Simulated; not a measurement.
# Mg4Cu4O12, PBE +U: a self-consistent calculation at fixed positions

Program: an electronic-structure code (development build), plane waves with its own PAW datasets. The cell is a known structure type with other elements put in, at an estimated volume. It was generated, and needn't be a real material.

## Input

Lengths are in Å, energies in eV and positions fractional. Keys for the starting density, mixing and convergence are left out.

```yaml
crystal:
  lattice:
    - [5.17430793, 0.0, -5.22069199]
    - [2.58715347, -4.94830837, 0.0]
    - [5.17430793, 0.0, 5.22069199]
  atoms:
    - { symbol: Mg, position: [0.21335, 0.1466, 0.21335] }
    - { symbol: Mg, position: [0.71335, 0.1466, 0.71335] }
    - { symbol: Mg, position: [0.03665, 0.8534, 0.53665] }
    - { symbol: Mg, position: [0.53665, 0.8534, 0.03665] }
    - { symbol: Cu, position: [0.0288, 0.8628, 0.0398], spin: 1.0 }
    - { symbol: Cu, position: [0.5288, 0.8628, 0.5398], spin: -1.0 }
    - { symbol: Cu, position: [0.2102, 0.1372, 0.7212], spin: 1.0 }
    - { symbol: Cu, position: [0.7102, 0.1372, 0.2212], spin: -1.0 }
    - { symbol: O, position: [0.48465, 0.01, 0.74865] }
    - { symbol: O, position: [0.98465, 0.01, 0.24865] }
    - { symbol: O, position: [0.00135, 0.99, 0.76535] }
    - { symbol: O, position: [0.50135, 0.99, 0.26535] }
    - { symbol: O, position: [0.24635, 0.01, 0.51035] }
    - { symbol: O, position: [0.74635, 0.01, 0.01035] }
    - { symbol: O, position: [0.23965, 0.99, 0.00365] }
    - { symbol: O, position: [0.73965, 0.99, 0.50365] }
    - { symbol: O, position: [0.104, 0.534, 0.129] }
    - { symbol: O, position: [0.604, 0.534, 0.629] }
    - { symbol: O, position: [0.121, 0.466, 0.646] }
    - { symbol: O, position: [0.621, 0.466, 0.146] }
kpoints:
  mp_grid: { grid: [3, 4, 3], shift: [0.0, 0.0, 0.0] }
magnetization:
  spin_polarized: true
scf:
  occupations: { method: fermi_dirac }
hamiltonian:
  pseudopotentials: { kind: paw }
  xc: pbe
  hubbard:
    projectors: all-electron-ortho-atomic
    sites: [{ species: Cu, l: d, u_eff: 5.6 }]
basis:
  ecutwfc: 420
```

## Result

- Free energy: -40984.2732 eV per cell, -2049.2137 eV per atom (its zero depends on the PAW datasets)
- Energy extrapolated to zero smearing: -40984.0138 eV per cell
- Valence electrons: 188
- k-points at the start of the run: 19
- Spin: collinear
- Total spin moment of the cell: about 0.0 μB

Electrons near each atom are the smooth valence density's integral over a sphere (radii in Å: Mg 1.40, Cu 1.40, O 0.95). The spheres may overlap, only waves up to 11 Å⁻¹ are summed, and the values aren't ionic charges. The spin moments are the program's own, from other spheres that don't overlap.

| Atom | Electrons | Spin moment, μB |
|---|---|---|
| Mg 1 | 9.93 | 0.01 |
| Mg 2 | 9.93 | -0.01 |
| Mg 3 | 9.93 | 0.01 |
| Mg 4 | 9.93 | -0.01 |
| Cu 5 | 20.23 | 0.81 |
| Cu 6 | 20.23 | -0.81 |
| Cu 7 | 20.23 | 0.81 |
| Cu 8 | 20.23 | -0.81 |
| O 9 | 5.67 | 0.01 |
| O 10 | 5.67 | -0.01 |
| O 11 | 5.67 | 0.34 |
| O 12 | 5.67 | -0.34 |
| O 13 | 5.67 | 0.04 |
| O 14 | 5.67 | -0.04 |
| O 15 | 5.67 | 0.33 |
| O 16 | 5.67 | -0.33 |
| O 17 | 5.65 | 0.62 |
| O 18 | 5.65 | -0.62 |
| O 19 | 5.65 | 0.62 |
| O 20 | 5.65 | -0.62 |

Long-wave Fourier components of the smooth valence density, as its integral over the cell times exp(-iG·r), in electrons:

| h k l | d, Å | Re | Im |
|---|---|---|---|
| 0 1 0 | 4.948 | 86.3 | 0.00 |
| 1 0 1 | 4.585 | 35.9 | 0.01 |
| 1 1 1 | 4.585 | 35.9 | 0.00 |
| 1 1 -1 | 3.591 | -1.35 | 26.6 |
| 1 -1 -1 | 3.591 | 1.34 | -26.5 |
| 2 0 0 | 3.445 | 4.69 | -57.6 |
| 0 0 2 | 3.445 | -4.70 | -57.6 |
| 0 1 2 | 3.445 | 4.70 | 57.6 |
| 2 1 0 | 3.445 | -4.70 | 57.6 |
| 1 -1 1 | 2.782 | 6.93 | -0.01 |
| 1 2 1 | 2.782 | 6.93 | 0.01 |
| 2 0 -2 | 2.610 | 63.0 | 6.58 |
| 2 1 2 | 2.587 | 63.7 | 0.00 |
| 0 2 0 | 2.474 | 29.8 | 0.00 |

This state isn't known to be the ground state.
